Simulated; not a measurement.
# ON2SC2H2, BLYP: a self-consistent calculation at fixed positions

Program: an electronic-structure code (development build), plane waves with its own PAW datasets. The system is an isolated atom, molecule or cluster in a periodic box.

## Input

Lengths are in Å, energies in eV and positions fractional. Keys for the starting density, mixing and convergence are left out.

```yaml
crystal:
  lattice:
    - [12.872706, 0.0, 0.0]
    - [0.0, 10.855083, 0.0]
    - [0.0, 0.0, 11.100666]
  atoms:
    - { symbol: O, position: [0.677203828, 0.384888888, 0.636986721] }
    - { symbol: "N", position: [0.686958664, 0.500619045, 0.61960987] }
    - { symbol: S, position: [0.610336087, 0.564244418, 0.497799021] }
    - { symbol: "N", position: [0.485512586, 0.544960677, 0.577027749] }
    - { symbol: C, position: [0.423058994, 0.477469747, 0.491063621] }
    - { symbol: C, position: [0.364960191, 0.425872283, 0.423392799] }
    - { symbol: H, position: [0.456861339, 0.628773979, 0.584236903] }
    - { symbol: H, position: [0.313041336, 0.371226021, 0.363013279] }
kpoints:
  mp_grid: { grid: [1, 1, 1], shift: [0.0, 0.0, 0.0] }
magnetization:
  spin_polarized: false
scf:
  occupations: { method: fermi_dirac }
  lower_state_search: "off"
hamiltonian:
  pseudopotentials: { kind: paw }
  xc: blyp
basis:
  ecutwfc: 420
```

## Result

- Free energy: -2775.1471 eV per cell, -346.8934 eV per atom (its zero depends on the PAW datasets)
- Energy extrapolated to zero smearing: -2775.1337 eV per cell
- Valence electrons: 32
- k-points at the start of the run: 1
- Spin: not polarised

Electrons near each atom are the smooth valence density's integral over a sphere (radii in Å: O 0.95, N 1.02, S 1.32, C 1.06, H 0.66). The spheres may overlap, only waves up to 11 Å⁻¹ are summed, and the values aren't ionic charges.

| Atom | Electrons |
|---|---|
| O 1 | 5.74 |
| N 2 | 5.19 |
| S 3 | 5.52 |
| N 4 | 5.26 |
| C 5 | 4.64 |
| C 6 | 4.48 |
| H 7 | 1.02 |
| H 8 | 0.79 |

Long-wave Fourier components of the smooth valence density, as its integral over the cell times exp(-iG·r), in electrons:

| h k l | d, Å | Re | Im |
|---|---|---|---|
| 1 0 0 | 12.873 | -21.0 | 7.20 |
| 0 0 1 | 11.101 | -25.9 | 7.75 |
| 0 1 0 | 10.855 | -27.5 | -2.70 |
| 1 0 1 | 8.407 | 9.11 | -8.66 |
| 1 0 -1 | 8.407 | 26.3 | -0.48 |
| 1 1 0 | 8.298 | 18.6 | -5.82 |
| 1 -1 0 | 8.298 | 18.0 | -6.00 |
| 0 1 1 | 7.761 | 23.2 | -5.40 |
| 0 1 -1 | 7.761 | 21.6 | 7.78 |
| 1 1 1 | 6.646 | -7.58 | 11.3 |
| 1 1 -1 | 6.646 | -22.3 | -2.93 |
| 1 -1 1 | 6.646 | -9.29 | 3.22 |
| 1 -1 -1 | 6.646 | -22.8 | 3.38 |
| 2 0 0 | 6.436 | 0.48 | -4.17 |

This state isn't known to be the ground state.
